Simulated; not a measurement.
# Ga4Cu2, a composed functional: a self-consistent calculation at fixed positions

Program: an electronic-structure code (development build), plane waves with its own PAW datasets. The cell is strained, with displaced atoms. It was generated, and needn't be a real material.

## Input

Lengths are in Å, energies in eV and positions fractional. Keys for the starting density, mixing and convergence are left out.

```yaml
crystal:
  lattice:
    - [5.605106, -0.002115, 0.04324]
    - [-0.001057, 2.829756, 0.00031]
    - [0.044607, 0.000639, 5.479401]
  atoms:
    - { symbol: Ga, position: [0.244259, 0.534274, 0.316697] }
    - { symbol: Ga, position: [0.756197, 0.525085, 0.298272] }
    - { symbol: Ga, position: [0.249063, 0.466607, 0.721663] }
    - { symbol: Ga, position: [0.767742, 0.415649, 0.688345] }
    - { symbol: Cu, position: [0.007603, 0.9977, 0.000134], spin: 1.0 }
    - { symbol: Cu, position: [0.524451, 0.981634, 0.961235], spin: 1.0 }
kpoints:
  mp_grid: { grid: [2, 4, 2], shift: [0, 0, 0] }
magnetization:
  spin_polarized: true
scf:
  occupations: { method: gaussian, width: 0.0143 }
hamiltonian:
  pseudopotentials: { kind: paw }
  xc: { exchange: pbesol, correlation: pbesol, exx: { coeff: 0.267 } }
basis:
  ecutwfc: 420
```

## Result

The hybrid ran on the mesh above. Its free energy and density were then corrected to a 3×6×4 mesh, by adding the change that a PBEsol run showed between the two meshes.

- Free energy: -28221.0357 eV per cell, -4703.5059 eV per atom (its zero depends on the PAW datasets)
- Valence electrons: 90
- k-points at the start of the run: 12
- Spin: collinear, with every site's spin moment under 0.01 μB

Electrons near each atom are the smooth valence density's integral over a sphere (radii in Å: Ga 1.40, Cu 1.40). The spheres may overlap, only waves up to 11 Å⁻¹ are summed, and the values aren't ionic charges.

| Atom | Electrons |
|---|---|
| Ga 1 | 12.15 |
| Ga 2 | 12.30 |
| Ga 3 | 12.38 |
| Ga 4 | 12.38 |
| Cu 5 | 18.89 |
| Cu 6 | 18.78 |

Long-wave Fourier components of the smooth valence density, as its integral over the cell times exp(-iG·r), in electrons:

| h k l | d, Å | Re | Im |
|---|---|---|---|
| 1 0 0 | 5.605 | 2.38 | 1.77 |
| 0 0 1 | 5.479 | 19.8 | 4.68 |
| 1 0 1 | 3.949 | 0.43 | -2.78 |
| 1 0 -1 | 3.887 | -0.56 | 4.17 |
| 0 1 0 | 2.830 | -5.12 | -1.19 |
| 2 0 0 | 2.802 | -7.11 | -3.77 |
| 0 0 2 | 2.739 | -0.62 | 8.84 |
| 1 -1 0 | 2.527 | -3.88 | 3.99 |
| 1 1 0 | 2.525 | 1.44 | 0.60 |
| 0 1 1 | 2.514 | 44.0 | 6.24 |
| 0 1 -1 | 2.514 | 28.0 | -1.33 |
| 2 0 1 | 2.511 | 35.3 | -2.97 |
| 2 0 -1 | 2.479 | 36.1 | -8.60 |
| 1 0 2 | 2.477 | 3.75 | -4.64 |

This state isn't known to be the ground state.
